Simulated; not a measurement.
# VBr2, a composed functional: a self-consistent calculation at fixed positions

Program: an electronic-structure code (development build), plane waves with its own PAW datasets. The cell is a known structure type with other elements put in, then strained and with its atoms displaced. It was generated, and needn't be a real material.

## Input

Lengths are in Å, energies in eV and positions fractional. Keys for the starting density, mixing and convergence are left out.

```yaml
crystal:
  lattice:
    - [1.918027, 3.278178, -0.014812]
    - [-1.938315, 3.289891, -0.049767]
    - [0.056609, -0.060381, 5.986833]
  atoms:
    - { symbol: V, position: [0.032963, 0.007965, 0.996435] }
    - { symbol: Br, position: [0.353934, 0.345554, 0.245023] }
    - { symbol: Br, position: [0.644696, 0.670146, 0.757441] }
kpoints:
  mp_grid: { grid: [3, 3, 2], shift: [0, 0, 0] }
magnetization:
  spin_polarized: false
scf:
  occupations: { method: fermi_dirac, width: 0.0123 }
hamiltonian:
  pseudopotentials: { kind: paw }
  xc: { preset: r2scan0, exx: 0.198 }
basis:
  ecutwfc: 500
```

## Result

The hybrid ran on the mesh above. Its free energy and density were then corrected to a 5×5×3 mesh, by adding the change that an r2SCAN run showed between the two meshes.

- Free energy: -8502.0397 eV per cell, -2834.0132 eV per atom (its zero depends on the PAW datasets)
- Valence electrons: 27
- k-points at the start of the run: 10
- Spin: not polarised

Electrons near each atom are the smooth valence density's integral over a sphere (radii in Å: V 1.40, Br 1.40). The spheres may overlap, only waves up to 11 Å⁻¹ are summed, and the values aren't ionic charges.

| Atom | Electrons |
|---|---|
| V 1 | 11.84 |
| Br 2 | 6.17 |
| Br 3 | 6.20 |

Long-wave Fourier components of the smooth valence density, as the integral over the cell of the density times exp(-iG·r), in electrons:

| h k l | d, Å | Re | Im |
|---|---|---|---|
| 0 0 1 | 5.985 | 11.7 | 0.24 |
| 0 1 0 | 3.333 | 5.25 | -0.26 |
| 1 0 0 | 3.317 | 4.46 | -1.84 |
| 1 1 0 | 3.284 | 6.10 | -2.13 |
| 0 0 2 | 2.993 | 2.69 | 0.47 |
| 0 1 -1 | 2.945 | 12.7 | -0.78 |
| 1 0 1 | 2.908 | 3.55 | -1.51 |
| 1 1 -1 | 2.903 | 2.72 | -2.09 |
| 1 0 -1 | 2.894 | 11.9 | -1.80 |
| 0 1 1 | 2.881 | 3.43 | 0.05 |
| 1 1 1 | 2.855 | 12.5 | -2.13 |
| 0 1 -2 | 2.256 | 8.20 | -0.68 |
| 1 1 -2 | 2.234 | 7.03 | -2.03 |
| 1 0 2 | 2.228 | 7.82 | -1.09 |

A later search on this cell and these settings reached a state 20 meV per atom lower, so the state above isn't the ground state.
